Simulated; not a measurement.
# RbCd4As3, PBE: a self-consistent calculation at fixed positions

Program: an electronic-structure code (development build), plane waves with its own PAW datasets. The cell is strained, with displaced atoms. It was generated, and needn't be a real material.

## Input

Lengths are in Å, energies in eV and positions fractional. Keys for the starting density, mixing and convergence are left out.

```yaml
crystal:
  lattice:
    - [4.546923, -0.011826, -0.011673]
    - [-2.283703, 3.967189, 0.038302]
    - [-2.309, 1.429502, 12.535317]
  atoms:
    - { symbol: Rb, position: [0.487363, 0.504612, 0.502526] }
    - { symbol: Cd, position: [0.090231, 0.932715, 0.261642] }
    - { symbol: Cd, position: [0.919733, 0.079825, 0.734648] }
    - { symbol: Cd, position: [0.321948, 0.689708, 0.890938] }
    - { symbol: Cd, position: [0.70705, 0.323185, 0.095799] }
    - { symbol: As, position: [0.231404, 0.762928, 0.701943] }
    - { symbol: As, position: [0.747492, 0.232547, 0.310623] }
    - { symbol: As, position: [0.027294, 0.967464, 0.019345] }
kpoints:
  mp_grid: { grid: [5, 5, 2], shift: [0.5, 0.0, 0.5] }
magnetization:
  spin_polarized: false
scf:
  occupations: { method: fermi_dirac, width: 0.0186 }
  lower_state_search: "off"
hamiltonian:
  pseudopotentials: { kind: paw }
  xc: pbe
basis:
  ecutwfc: 420
```

## Result

- Free energy: -50854.9986 eV per cell, -6356.8748 eV per atom (its zero depends on the PAW datasets)
- Energy extrapolated to zero smearing: -50854.9986 eV per cell
- Valence electrons: 134
- k-points at the start of the run: 25
- Spin: not polarised

Electrons near each atom are the smooth valence density's integral over a sphere (radii in Å: Rb 1.40, Cd 1.40, As 1.40). The spheres may overlap, only waves up to 11 Å⁻¹ are summed, and the values aren't ionic charges.

| Atom | Electrons |
|---|---|
| Rb 1 | 7.46 |
| Cd 2 | 18.73 |
| Cd 3 | 18.75 |
| Cd 4 | 18.74 |
| Cd 5 | 18.71 |
| As 6 | 14.21 |
| As 7 | 14.06 |
| As 8 | 13.95 |

Long-wave Fourier components of the smooth valence density, as its integral over the cell times exp(-iG·r), in electrons:

| h k l | d, Å | Re | Im |
|---|---|---|---|
| 0 0 1 | 12.517 | 24.1 | -0.06 |
| 0 0 2 | 6.259 | -26.1 | -1.76 |
| 0 0 3 | 4.172 | 23.0 | -7.56 |
| 1 -1 -1 | 3.936 | 30.5 | -2.90 |
| 0 1 0 | 3.932 | 23.4 | 1.99 |
| 1 0 0 | 3.915 | 23.0 | -2.16 |
| 0 1 1 | 3.889 | -21.2 | 0.95 |
| 1 -1 0 | 3.858 | -12.0 | -3.64 |
| 1 0 -1 | 3.848 | -17.6 | 0.46 |
| 1 -1 -2 | 3.659 | 29.5 | 0.15 |
| 1 0 1 | 3.634 | 27.7 | -2.43 |
| 0 1 -1 | 3.628 | 27.3 | 4.88 |
| 0 1 2 | 3.527 | -39.1 | -1.71 |
| 1 0 -2 | 3.480 | -37.2 | 8.69 |

This state isn't known to be the ground state.
